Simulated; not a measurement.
# CmO, B3LYP: a self-consistent calculation at fixed positions

Program: an electronic-structure code (development build), plane waves with its own PAW datasets. The cell matches entry 1528054 of the Crystallography Open Database, at 1.048 times its volume per atom.

## Input

Lengths are in Å, energies in eV and positions fractional. Keys for the starting density, mixing and convergence are left out.

```yaml
crystal:
  lattice:
    - [0.0, 2.585943, 2.585943]
    - [2.585943, 0.0, 2.585943]
    - [2.585943, 2.585943, 0.0]
  atoms:
    - { symbol: Cm, position: [0.0, 0.0, 0.0] }
    - { symbol: O, position: [0.5, 0.5, 0.5] }
kpoints:
  mp_grid: { grid: [4, 4, 4], shift: [0, 0, 0] }
magnetization:
  spin_polarized: false
scf:
  occupations: { method: fermi_dirac, width: 0.0831 }
hamiltonian:
  pseudopotentials: { kind: paw }
  xc: b3lyp
basis:
  ecutwfc: 420
```

## Result

The hybrid ran on the mesh above. Its free energy and density were then corrected to a 6×6×6 mesh, by adding the change that a BLYP run showed between the two meshes.

- Free energy: -16769.1628 eV per cell, -8384.5814 eV per atom (its zero depends on the PAW datasets)
- Valence electrons: 24
- Spin: not polarised

Electrons near each atom are the smooth valence density's integral over a sphere (radii in Å: Cm 1.40, O 0.95). The spheres may overlap, only waves up to 11 Å⁻¹ are summed, and the values aren't ionic charges.

| Atom | Electrons |
|---|---|
| Cm 1 | 15.55 |
| O 2 | 5.64 |

Long-wave Fourier components of the smooth valence density, as its integral over the cell times exp(-iG·r), in electrons:

| h k l | d, Å | Re | Im |
|---|---|---|---|
| 0 0 1 | 2.986 | 5.17 | 0.00 |
| 0 1 0 | 2.986 | 5.18 | 0.00 |
| 1 0 0 | 2.986 | 5.18 | 0.00 |
| 1 1 1 | 2.986 | 5.17 | 0.00 |
| 0 1 1 | 2.586 | 12.4 | 0.00 |
| 1 0 1 | 2.586 | 12.4 | 0.00 |
| 1 1 0 | 2.586 | 12.4 | 0.00 |
| 1 -1 0 | 1.829 | 7.23 | 0.00 |
| 0 1 -1 | 1.829 | 7.25 | 0.00 |
| 1 0 -1 | 1.829 | 7.25 | 0.00 |
| 1 1 2 | 1.829 | 7.27 | 0.00 |
| 1 2 1 | 1.829 | 7.25 | 0.00 |
| 2 1 1 | 1.829 | 7.25 | 0.00 |
| 0 1 2 | 1.559 | 1.26 | 0.00 |

This state isn't known to be the ground state.
